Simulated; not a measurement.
# CaCuO2, a composed functional: a self-consistent calculation at fixed positions

Program: an electronic-structure code (development build), plane waves with its own PAW datasets. The cell is strained, with displaced atoms. It was generated, and needn't be a real material.

## Input

Lengths are in Å, energies in eV and positions fractional. Keys for the starting density, mixing and convergence are left out.

```yaml
crystal:
  lattice:
    - [3.930575, 0.135607, -0.011424]
    - [0.135607, 3.820813, 0.091118]
    - [-0.009413, 0.075078, 3.09766]
  atoms:
    - { symbol: Ca, position: [0.503759, 0.500017, 0.512299], spin: 0.0 }
    - { symbol: Cu, position: [0.007653, 0.974231, 0.032139], spin: 1.0 }
    - { symbol: O, position: [0.997534, 0.485399, 0.007454], spin: 0.0 }
    - { symbol: O, position: [0.503314, 0.995099, 0.998757], spin: 0.0 }
kpoints:
  mp_grid: { grid: [5, 5, 6], shift: [0, 0, 0] }
magnetization:
  spin_polarized: true
scf:
  occupations: { method: fermi_dirac, width: 0.0502 }
hamiltonian:
  pseudopotentials: { kind: paw }
  xc:
    exchange: pbe
    correlation: pbe
    exx: { coeff: 0.338, omega: 0.173 }
basis:
  ecutwfc: 420
```

## Result

- Free energy: -9577.6713 eV per cell, -2394.4178 eV per atom (its zero depends on the PAW datasets)
- Energy extrapolated to zero smearing: -9577.6702 eV per cell
- Valence electrons: 41
- k-points at the start of the run: 76
- Spin: collinear
- Total spin moment of the cell: about 0.0 μB

Electrons near each atom are the smooth valence density's integral over a sphere (radii in Å: Ca 1.40, Cu 1.40, O 0.95). The spheres may overlap, only waves up to 11 Å⁻¹ are summed, and the values aren't ionic charges. The spin moments are the program's own, from other spheres that don't overlap.

| Atom | Electrons | Spin moment, μB |
|---|---|---|
| Ca 1 | 8.57 | 0.00 |
| Cu 2 | 19.21 | 0.03 |
| O 3 | 5.73 | 0.01 |
| O 4 | 5.71 | 0.01 |

Long-wave Fourier components of the smooth valence density, as its integral over the cell times exp(-iG·r), in electrons:

| h k l | d, Å | Re | Im |
|---|---|---|---|
| 1 0 0 | 3.923 | 9.09 | -0.42 |
| 0 1 0 | 3.811 | 8.91 | 2.24 |
| 0 0 1 | 3.095 | 17.9 | -2.68 |
| 1 1 0 | 2.835 | 10.6 | 0.96 |
| 1 -1 0 | 2.642 | 10.1 | -2.44 |
| 0 1 1 | 2.461 | 17.8 | -0.91 |
| 1 0 -1 | 2.440 | 17.5 | 2.60 |
| 1 0 1 | 2.420 | 17.1 | -3.75 |
| 0 1 -1 | 2.347 | 16.4 | 4.47 |
| 1 1 1 | 2.122 | 1.51 | -0.92 |
| 1 1 -1 | 2.060 | 1.17 | 2.95 |
| 1 -1 -1 | 2.050 | 1.72 | -0.02 |
| 1 -1 1 | 1.972 | 1.02 | -3.70 |
| 2 0 0 | 1.962 | 20.6 | -1.29 |

A later search on this cell and these settings reached a state 132 meV per atom lower, so the state above isn't the ground state.
